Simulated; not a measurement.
# Pb2V2O6, r2SCAN: a self-consistent calculation at fixed positions

Program: an electronic-structure code (development build), plane waves with its own PAW datasets. The cell matches entry 4004041 of the Crystallography Open Database, at 1.010 times its volume per atom.

## Input

Lengths are in Å, energies in eV and positions fractional. Keys for the starting density, mixing and convergence are left out.

```yaml
crystal:
  lattice:
    - [3.81535295, 0.0, 0.0]
    - [0.0, 7.6307059, 0.0]
    - [0.0, 0.0, 4.66463812]
  atoms:
    - { symbol: Pb, position: [0.0, 0.0, 0.0] }
    - { symbol: Pb, position: [0.0, 0.5, 0.0] }
    - { symbol: V, position: [0.5, 0.25, 0.5677], spin: 2.0 }
    - { symbol: V, position: [0.5, 0.75, 0.5677], spin: -2.0 }
    - { symbol: O, position: [0.5, 0.25, 0.2087] }
    - { symbol: O, position: [0.5, 0.75, 0.2087] }
    - { symbol: O, position: [0.5, 0.0, 0.6919] }
    - { symbol: O, position: [0.5, 0.5, 0.6919] }
    - { symbol: O, position: [0.0, 0.25, 0.6919] }
    - { symbol: O, position: [0.0, 0.75, 0.6919] }
kpoints:
  mp_grid: { grid: [5, 3, 4], shift: [0.0, 0.0, 0.5] }
magnetization:
  spin_polarized: true
scf:
  occupations: { method: cold, width: 0.0662 }
hamiltonian:
  pseudopotentials: { kind: paw }
  xc: r2scan
basis:
  ecutwfc: 500
```

## Result

- Free energy: -33092.9469 eV per cell, -3309.2947 eV per atom (its zero depends on the PAW datasets)
- Energy extrapolated to zero smearing: -33092.9469 eV per cell
- Valence electrons: 90
- k-points at the start of the run: 12
- Spin: collinear
- Total spin moment of the cell: about 0.0 μB

Electrons near each atom are the smooth valence density's integral over a sphere (radii in Å: Pb 1.40, V 1.40, O 0.95). The spheres may overlap, only waves up to 11 Å⁻¹ are summed, and the values aren't ionic charges. The spin moments are the program's own, from other spheres that don't overlap.

| Atom | Electrons | Spin moment, μB |
|---|---|---|
| Pb 1 | 11.91 | 0.00 |
| Pb 2 | 11.91 | 0.00 |
| V 3 | 13.30 | 0.72 |
| V 4 | 13.30 | -0.72 |
| O 5 | 5.71 | -0.09 |
| O 6 | 5.71 | 0.09 |
| O 7 | 5.73 | 0.00 |
| O 8 | 5.73 | 0.00 |
| O 9 | 5.73 | 0.01 |
| O 10 | 5.73 | -0.01 |

Long-wave Fourier components of the smooth valence density, as its integral over the cell times exp(-iG·r), in electrons:

| h k l | d, Å | Re | Im |
|---|---|---|---|
| 0 0 1 | 4.665 | -3.22 | 18.2 |
| 0 2 0 | 3.815 | -10.5 | 0.00 |
| 1 0 0 | 3.815 | -10.5 | 0.00 |
| 0 2 1 | 2.953 | 27.3 | 1.85 |
| 0 2 -1 | 2.953 | 27.3 | -1.85 |
| 1 0 1 | 2.953 | 27.3 | 1.86 |
| 1 0 -1 | 2.953 | 27.3 | -1.86 |
| 1 2 0 | 2.698 | 19.9 | 0.00 |
| 1 -2 0 | 2.698 | 19.9 | 0.00 |
| 1 2 1 | 2.335 | 5.94 | -15.5 |
| 1 2 -1 | 2.335 | 5.94 | 15.5 |
| 1 -2 1 | 2.335 | 5.94 | -15.5 |
| 1 -2 -1 | 2.335 | 5.94 | 15.5 |
| 0 0 2 | 2.332 | 2.57 | -23.7 |

This state isn't known to be the ground state.
